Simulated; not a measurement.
# Ca3In2Cl2O5, a composed functional: a self-consistent calculation at fixed positions

Program: an electronic-structure code (development build), plane waves with its own PAW datasets. The cell is a known structure type with other elements put in, then strained and with its atoms displaced. It was generated, and needn't be a real material.

## Input

Lengths are in Å, energies in eV and positions fractional. Keys for the starting density, mixing and convergence are left out.

```yaml
crystal:
  lattice:
    - [0.00171, 4.012996, 0.00147]
    - [4.016206, 0.00171, 0.000789]
    - [2.006638, 2.003027, -11.824506]
  atoms:
    - { symbol: Ca, position: [0.480254, 0.519867, 0.008633] }
    - { symbol: Ca, position: [0.345703, 0.375581, 0.331458] }
    - { symbol: Ca, position: [0.690815, 0.650614, 0.651534] }
    - { symbol: In, position: [0.056341, 0.063081, 0.840006] }
    - { symbol: In, position: [0.908712, 0.938271, 0.150592] }
    - { symbol: Cl, position: [0.162555, 0.243008, 0.609632] }
    - { symbol: Cl, position: [0.810634, 0.819691, 0.396165] }
    - { symbol: O, position: [0.565541, 0.076926, 0.826388] }
    - { symbol: O, position: [0.039745, 0.566702, 0.79672] }
    - { symbol: O, position: [0.376753, 0.891956, 0.181682] }
    - { symbol: O, position: [0.946118, 0.379123, 0.196923] }
    - { symbol: O, position: [0.044674, 0.040977, 0.990656] }
kpoints:
  mp_grid: { grid: [5, 5, 2], shift: [0.5, 0.0, 0.5] }
magnetization:
  spin_polarized: false
scf:
  occupations: { method: fermi_dirac }
  lower_state_search: "off"
hamiltonian:
  pseudopotentials: { kind: paw }
  xc: { exchange: r2scan, correlation: pbesol }
basis:
  ecutwfc: 500
```

## Result

- Free energy: -21752.4068 eV per cell, -1812.7006 eV per atom (its zero depends on the PAW datasets)
- Energy extrapolated to zero smearing: -21752.4068 eV per cell
- Valence electrons: 100
- k-points at the start of the run: 25
- Spin: not polarised

Electrons near each atom are the smooth valence density's integral over a sphere (radii in Å: Ca 1.40, In 1.40, Cl 1.28, O 0.95). The spheres may overlap, only waves up to 11 Å⁻¹ are summed, and the values aren't ionic charges.

| Atom | Electrons |
|---|---|
| Ca 1 | 8.24 |
| Ca 2 | 8.34 |
| Ca 3 | 8.39 |
| In 4 | 12.45 |
| In 5 | 12.25 |
| Cl 6 | 6.35 |
| Cl 7 | 6.31 |
| O 8 | 5.77 |
| O 9 | 5.76 |
| O 10 | 5.78 |
| O 11 | 5.76 |
| O 12 | 5.93 |

Long-wave Fourier components of the smooth valence density, as its integral over the cell times exp(-iG·r), in electrons:

| h k l | d, Å | Re | Im |
|---|---|---|---|
| 0 0 1 | 11.826 | 17.6 | -0.08 |
| 0 0 2 | 5.913 | -15.1 | -1.47 |
| 0 1 0 | 3.960 | 8.81 | -0.88 |
| 0 1 1 | 3.959 | 14.6 | -1.11 |
| 1 0 0 | 3.957 | 14.0 | -0.54 |
| 1 0 1 | 3.956 | 6.31 | 0.07 |
| 0 0 3 | 3.942 | -7.65 | 0.44 |
| 0 1 -1 | 3.579 | 9.23 | -1.45 |
| 0 1 2 | 3.578 | 6.47 | 3.57 |
| 1 0 -1 | 3.577 | 6.92 | -5.31 |
| 1 0 2 | 3.575 | 0.64 | -1.61 |
| 0 1 -2 | 3.062 | -8.73 | -1.42 |
| 1 0 -2 | 3.061 | -12.3 | 0.66 |
| 0 1 3 | 3.061 | -14.2 | -0.39 |

This state isn't known to be the ground state.
